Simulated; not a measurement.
# Os2H6, a composed functional: a self-consistent calculation at fixed positions

Program: an electronic-structure code (development build), plane waves with its own PAW datasets. The cell is a known structure type with other elements put in, at an estimated volume. It was generated, and needn't be a real material.

## Input

Lengths are in Å, energies in eV and positions fractional. Keys for the starting density, mixing and convergence are left out.

```yaml
crystal:
  lattice:
    - [2.20704786, 3.82271203, 0.0]
    - [-2.20704786, 3.82271203, 0.0]
    - [0.0, -2.54847402, 3.90343801]
  atoms:
    - { symbol: Os, position: [0.0, 0.0, 0.0] }
    - { symbol: Os, position: [0.5, 0.5, 0.5] }
    - { symbol: H, position: [0.878, 0.622, 0.75] }
    - { symbol: H, position: [0.25, 0.878, 0.75] }
    - { symbol: H, position: [0.622, 0.25, 0.75] }
    - { symbol: H, position: [0.122, 0.378, 0.25] }
    - { symbol: H, position: [0.75, 0.122, 0.25] }
    - { symbol: H, position: [0.378, 0.75, 0.25] }
kpoints:
  mp_grid: { grid: [5, 5, 5], shift: [0.0, 0.0, 0.0] }
magnetization:
  spin_polarized: false
scf:
  occupations: { method: gaussian, width: 0.1047 }
  lower_state_search: "off"
hamiltonian:
  pseudopotentials: { kind: paw }
  xc: { exchange: r2scan, correlation: pbe }
basis:
  ecutwfc: 500
```

## Result

- Free energy: -22882.9129 eV per cell, -2860.3641 eV per atom (its zero depends on the PAW datasets)
- Energy extrapolated to zero smearing: -22882.9066 eV per cell
- Valence electrons: 38
- k-points at the start of the run: 19
- Spin: not polarised

Electrons near each atom are the smooth valence density's integral over a sphere (radii in Å: Os 1.40, H 0.66). The spheres may overlap, only waves up to 11 Å⁻¹ are summed, and the values aren't ionic charges.

| Atom | Electrons |
|---|---|
| Os 1 | 14.97 |
| Os 2 | 14.97 |
| H 3 | 0.79 |
| H 4 | 0.79 |
| H 5 | 0.79 |
| H 6 | 0.79 |
| H 7 | 0.79 |
| H 8 | 0.79 |

Long-wave Fourier components of the smooth valence density, as its integral over the cell times exp(-iG·r), in electrons:

| h k l | d, Å | Re | Im |
|---|---|---|---|
| 1 0 -1 | 3.201 | 19.7 | 0.00 |
| 0 1 -1 | 3.201 | 19.7 | 0.00 |
| 1 1 0 | 3.201 | 19.7 | 0.00 |
| 1 0 1 | 2.324 | 12.6 | 0.00 |
| 0 1 1 | 2.324 | 12.6 | 0.00 |
| 1 1 -2 | 2.324 | 12.6 | 0.00 |
| 1 -1 0 | 2.207 | 10.7 | 0.00 |
| 2 1 -1 | 2.207 | 10.7 | 0.00 |
| 1 2 -1 | 2.207 | 10.7 | 0.00 |
| 0 0 2 | 1.952 | 7.24 | 0.00 |
| 1 -1 1 | 1.921 | 2.02 | 0.00 |
| 1 -1 -1 | 1.921 | -2.02 | 0.00 |
| 2 1 0 | 1.921 | -2.02 | 0.00 |
| 2 1 -2 | 1.921 | 2.02 | 0.00 |

This state isn't known to be the ground state.
